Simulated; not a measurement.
# Be2Os, PBEsol: a self-consistent calculation at fixed positions

Program: an electronic-structure code (development build), plane waves with its own PAW datasets. The cell is a known structure type with other elements put in, then strained and with its atoms displaced. It was generated, and needn't be a real material.

## Input

Lengths are in Å, energies in eV and positions fractional. Keys for the starting density, mixing and convergence are left out.

```yaml
crystal:
  lattice:
    - [0.011358, 2.56527, 2.60376]
    - [2.56435, -0.007875, 2.622992]
    - [2.545719, 2.565872, 0.010756]
  atoms:
    - { symbol: Be, position: [0.256925, 0.193531, 0.307208] }
    - { symbol: Be, position: [0.735495, 0.7897, 0.763113] }
    - { symbol: Os, position: [0.941732, 0.053155, 0.004756] }
kpoints:
  mp_grid: { grid: [6, 6, 6], shift: [0.5, 0.5, 0.5] }
magnetization:
  spin_polarized: false
scf:
  occupations: { method: cold, width: 0.0342 }
  lower_state_search: "off"
hamiltonian:
  pseudopotentials: { kind: paw }
  xc: pbesol
basis:
  ecutwfc: 420
```

## Result

- Free energy: -11429.1724 eV per cell, -3809.7241 eV per atom (its zero depends on the PAW datasets)
- Energy extrapolated to zero smearing: -11429.1726 eV per cell
- Valence electrons: 20
- k-points at the start of the run: 108
- Spin: not polarised

Electrons near each atom are the smooth valence density's integral over a sphere (radii in Å: Be 1.31, Os 1.40). The spheres may overlap, only waves up to 11 Å⁻¹ are summed, and the values aren't ionic charges.

| Atom | Electrons |
|---|---|
| Be 1 | 2.93 |
| Be 2 | 2.76 |
| Os 3 | 15.29 |

Long-wave Fourier components of the smooth valence density, as its integral over the cell times exp(-iG·r), in electrons:

| h k l | d, Å | Re | Im |
|---|---|---|---|
| 0 1 0 | 2.991 | 8.94 | -2.99 |
| 1 1 1 | 2.979 | 8.90 | 0.08 |
| 0 0 1 | 2.962 | 8.77 | -0.19 |
| 1 0 0 | 2.962 | 8.27 | 3.26 |
| 1 1 0 | 2.608 | 7.01 | 0.20 |
| 1 0 1 | 2.570 | 6.53 | 2.79 |
| 0 1 1 | 2.549 | 6.38 | -2.60 |
| 1 2 1 | 1.834 | 4.10 | -1.38 |
| 0 1 -1 | 1.833 | 4.12 | -1.23 |
| 2 1 1 | 1.827 | 3.95 | 1.48 |
| 1 0 -1 | 1.812 | 3.77 | 1.57 |
| 1 -1 0 | 1.812 | 3.28 | 2.68 |
| 1 1 2 | 1.807 | 4.08 | -0.14 |
| 1 2 0 | 1.574 | 2.85 | -0.81 |

This state isn't known to be the ground state.
